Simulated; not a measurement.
# Ta3F9, r2SCAN: a self-consistent calculation at fixed positions

Program: an electronic-structure code (development build), plane waves with its own PAW datasets. The cell is a slab in vacuum. It was generated, and needn't be a real material.

## Input

Lengths are in Å, energies in eV and positions fractional. Keys for the starting density, mixing and convergence are left out.

```yaml
crystal:
  lattice:
    - [5.353362, 0.0, 0.0]
    - [-0.077184, 3.805542, 0.0]
    - [0.0, 0.0, 21.073933]
  atoms:
    - { symbol: Ta, position: [0.871579, 0.991232, 0.029951] }
    - { symbol: Ta, position: [0.381443, 0.996349, 0.157449] }
    - { symbol: Ta, position: [0.886296, 0.978599, 0.288679] }
    - { symbol: F, position: [0.128364, 0.994697, 0.099988] }
    - { symbol: F, position: [0.614755, 0.959249, 0.222829] }
    - { symbol: F, position: [0.114695, 0.940122, 0.3499] }
    - { symbol: F, position: [0.886463, 0.498795, 0.033721] }
    - { symbol: F, position: [0.369865, 0.460799, 0.159827] }
    - { symbol: F, position: [0.87776, 0.461462, 0.291377] }
    - { symbol: F, position: [0.616263, 0.968471, 0.101674] }
    - { symbol: F, position: [0.118913, 0.965081, 0.226459] }
    - { symbol: F, position: [0.615559, 0.984187, 0.352472] }
kpoints:
  mp_grid: { grid: [4, 5, 1], shift: [0.0, 0.0, 0.0] }
magnetization:
  spin_polarized: false
scf:
  occupations: { method: gaussian, width: 0.0434 }
  lower_state_search: "off"
hamiltonian:
  pseudopotentials: { kind: paw }
  xc: r2scan
basis:
  ecutwfc: 500
```

## Result

- Free energy: -37118.7472 eV per cell, -3093.2289 eV per atom (its zero depends on the PAW datasets)
- Energy extrapolated to zero smearing: -37118.7436 eV per cell
- Valence electrons: 102
- k-points at the start of the run: 11
- Spin: not polarised

Electrons near each atom are the smooth valence density's integral over a sphere (radii in Å: Ta 1.40, F 0.96). The spheres may overlap, only waves up to 11 Å⁻¹ are summed, and the values aren't ionic charges.

| Atom | Electrons |
|---|---|
| Ta 1 | 11.68 |
| Ta 2 | 13.34 |
| Ta 3 | 12.69 |
| F 4 | 6.91 |
| F 5 | 6.90 |
| F 6 | 6.81 |
| F 7 | 6.89 |
| F 8 | 6.95 |
| F 9 | 6.92 |
| F 10 | 6.97 |
| F 11 | 6.93 |
| F 12 | 6.72 |

Long-wave Fourier components of the smooth valence density, as its integral over the cell times exp(-iG·r), in electrons:

| h k l | d, Å | Re | Im |
|---|---|---|---|
| 0 0 1 | 21.074 | 30.3 | -72.6 |
| 0 0 2 | 10.537 | -19.6 | -19.5 |
| 0 0 3 | 7.025 | 11.6 | -5.07 |
| 1 0 0 | 5.352 | 11.6 | 10.5 |
| 0 0 4 | 5.269 | -1.71 | -20.1 |
| 1 0 1 | 5.188 | 4.74 | -1.88 |
| 1 0 -1 | 5.188 | -0.98 | 5.66 |
| 1 0 2 | 4.772 | -6.47 | 17.5 |
| 1 0 -2 | 4.772 | 15.9 | -6.50 |
| 1 0 3 | 4.257 | 24.5 | 29.9 |
| 1 0 -3 | 4.257 | 30.7 | 21.4 |
| 0 0 5 | 4.215 | -5.01 | 1.47 |
| 0 1 0 | 3.805 | 42.1 | 5.84 |
| 1 0 4 | 3.755 | 41.5 | -5.84 |

This state isn't known to be the ground state.
